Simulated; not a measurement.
# N4S4Sr2C4Ge, PBE: a self-consistent calculation at fixed positions

Program: an electronic-structure code (development build), plane waves with its own PAW datasets. The cell is a crystal's, with a point defect. It was generated, and needn't be a real material.

## Input

Lengths are in Å, energies in eV and positions fractional. Keys for the starting density, mixing and convergence are left out.

```yaml
crystal:
  lattice:
    - [5.203957, 3.376476, -0.038908]
    - [5.247509, -3.441221, 0.013615]
    - [0.216718, 0.06371, -8.339452]
  atoms:
    - { symbol: "N", position: [0.721193, 0.162891, 0.448419] }
    - { symbol: "N", position: [0.84326, 0.272133, 0.050183] }
    - { symbol: "N", position: [0.268503, 0.839752, 0.551782] }
    - { symbol: "N", position: [0.182798, 0.721557, 0.957639] }
    - { symbol: S, position: [0.254521, 0.332224, 0.328077] }
    - { symbol: S, position: [0.64493, 0.770529, 0.174876] }
    - { symbol: S, position: [0.752477, 0.652688, 0.680572] }
    - { symbol: S, position: [0.353832, 0.24108, 0.823982] }
    - { symbol: Sr, position: [0.094487, 0.903262, 0.250482] }
    - { symbol: Sr, position: [0.900432, 0.08737, 0.747521] }
    - { symbol: C, position: [0.504639, 0.247112, 0.406974] }
    - { symbol: C, position: [0.758108, 0.481874, 0.111941] }
    - { symbol: C, position: [0.474695, 0.762842, 0.591] }
    - { symbol: C, position: [0.240875, 0.515671, 0.898479] }
    - { symbol: Ge, position: [0.364762, 0.520347, 0.523211] }
kpoints:
  mp_grid: { grid: [3, 3, 2], shift: [0.5, 0.0, 0.0] }
magnetization:
  spin_polarized: true
scf:
  occupations: { method: fermi_dirac }
hamiltonian:
  pseudopotentials: { kind: paw }
  xc: pbe
total_charge: -2
basis:
  ecutwfc: 420
```

## Result

- Free energy: -17515.6474 eV per cell, -1167.7098 eV per atom (its zero depends on the PAW datasets)
- Energy extrapolated to zero smearing: -17515.5225 eV per cell
- Valence electrons: 96
- k-points at the start of the run: 10
- Spin: collinear, with every site's spin moment under 0.01 μB

Electrons near each atom are the smooth valence density's integral over a sphere (radii in Å: N 1.02, S 1.32, Sr 1.40, C 1.06, Ge 1.40). The spheres may overlap, only waves up to 11 Å⁻¹ are summed, and the values aren't ionic charges.

| Atom | Electrons |
|---|---|
| N 1 | 5.15 |
| N 2 | 5.04 |
| N 3 | 5.44 |
| N 4 | 5.08 |
| S 5 | 5.96 |
| S 6 | 5.50 |
| S 7 | 5.49 |
| S 8 | 5.59 |
| Sr 9 | 8.06 |
| Sr 10 | 8.02 |
| C 11 | 4.88 |
| C 12 | 4.26 |
| C 13 | 4.73 |
| C 14 | 4.37 |
| Ge 15 | 13.99 |

Long-wave Fourier components of the smooth valence density, as its integral over the cell times exp(-iG·r), in electrons:

| h k l | d, Å | Re | Im |
|---|---|---|---|
| 0 0 1 | 8.338 | -13.6 | 1.63 |
| 0 1 0 | 5.743 | -6.74 | 1.52 |
| 1 0 0 | 5.675 | -4.85 | -9.85 |
| 1 1 0 | 5.223 | 22.5 | 8.51 |
| 1 0 1 | 4.755 | 16.6 | 7.46 |
| 0 1 1 | 4.736 | 2.95 | -3.06 |
| 0 1 -1 | 4.724 | 3.48 | 0.89 |
| 1 0 -1 | 4.631 | 14.8 | 9.88 |
| 1 1 1 | 4.484 | -10.2 | -6.59 |
| 1 1 -1 | 4.371 | -6.82 | -9.30 |
| 0 0 2 | 4.169 | 6.34 | -3.69 |
| 1 -1 0 | 3.408 | 4.65 | 8.70 |
| 1 0 2 | 3.406 | -2.32 | -7.53 |
| 0 1 2 | 3.378 | -2.32 | 3.81 |

This state isn't known to be the ground state.
